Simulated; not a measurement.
# TiYS2, HSE06: a self-consistent calculation at fixed positions

Program: an electronic-structure code (development build), plane waves with its own PAW datasets. The cell is a known structure type with other elements put in, at an estimated volume. It was generated, and needn't be a real material.

## Input

Lengths are in Å, energies in eV and positions fractional. Keys for the starting density, mixing and convergence are left out.

```yaml
crystal:
  lattice:
    - [1.77934014, 3.081905, 0.0]
    - [-1.77934014, 3.081905, 0.0]
    - [-1.77934014, 1.02729799, 7.03734275]
  atoms:
    - { symbol: Ti, position: [0.0, 0.0, 0.0], spin: 1.0 }
    - { symbol: "Y", position: [0.5, 0.0, 0.5], spin: 0.0 }
    - { symbol: S, position: [0.274, 0.452, 0.822], spin: 0.0 }
    - { symbol: S, position: [0.726, 0.548, 0.178], spin: 0.0 }
kpoints:
  mp_grid: { grid: [6, 6, 3], shift: [0, 0, 0] }
magnetization:
  spin_polarized: true
scf:
  occupations: { method: fermi_dirac, width: 0.0135 }
hamiltonian:
  pseudopotentials: { kind: paw }
  xc: hse06
basis:
  ecutwfc: 420
```

## Result

- Free energy: -8160.9499 eV per cell, -2040.2375 eV per atom (its zero depends on the PAW datasets)
- Energy extrapolated to zero smearing: -8160.9497 eV per cell
- Valence electrons: 35
- k-points at the start of the run: 34
- Spin: collinear
- Total spin moment of the cell: about 1.0 μB

Electrons near each atom are the smooth valence density's integral over a sphere (radii in Å: Ti 1.40, Y 1.40, S 1.32). The spheres may overlap, only waves up to 11 Å⁻¹ are summed, and the values aren't ionic charges. The spin moments are the program's own, from other spheres that don't overlap.

| Atom | Electrons | Spin moment, μB |
|---|---|---|
| Ti 1 | 11.20 | 0.92 |
| Y 2 | 8.79 | -0.12 |
| S 3 | 5.57 | -0.01 |
| S 4 | 5.57 | -0.01 |

Long-wave Fourier components of the smooth valence density, as its integral over the cell times exp(-iG·r), in electrons:

| h k l | d, Å | Re | Im |
|---|---|---|---|
| 0 0 1 | 7.037 | 6.00 | 0.00 |
| 0 0 2 | 3.519 | 10.3 | 0.00 |
| 1 1 0 | 3.050 | 1.37 | 0.00 |
| 0 1 1 | 3.050 | 1.30 | 0.00 |
| 1 0 0 | 3.050 | 1.30 | 0.00 |
| 1 1 1 | 2.958 | 7.27 | 0.00 |
| 0 1 0 | 2.958 | 7.29 | 0.00 |
| 1 0 -1 | 2.958 | 7.29 | 0.00 |
| 0 1 2 | 2.661 | 14.4 | 0.00 |
| 1 0 1 | 2.661 | 14.4 | 0.00 |
| 1 1 -1 | 2.661 | 14.5 | 0.00 |
| 1 1 2 | 2.489 | -0.38 | 0.00 |
| 0 1 -1 | 2.489 | -0.36 | 0.00 |
| 1 0 -2 | 2.489 | -0.37 | 0.00 |

This state isn't known to be the ground state. A hybrid can settle in a wrong state on a partly filled d or f shell, so these values are doubtful.
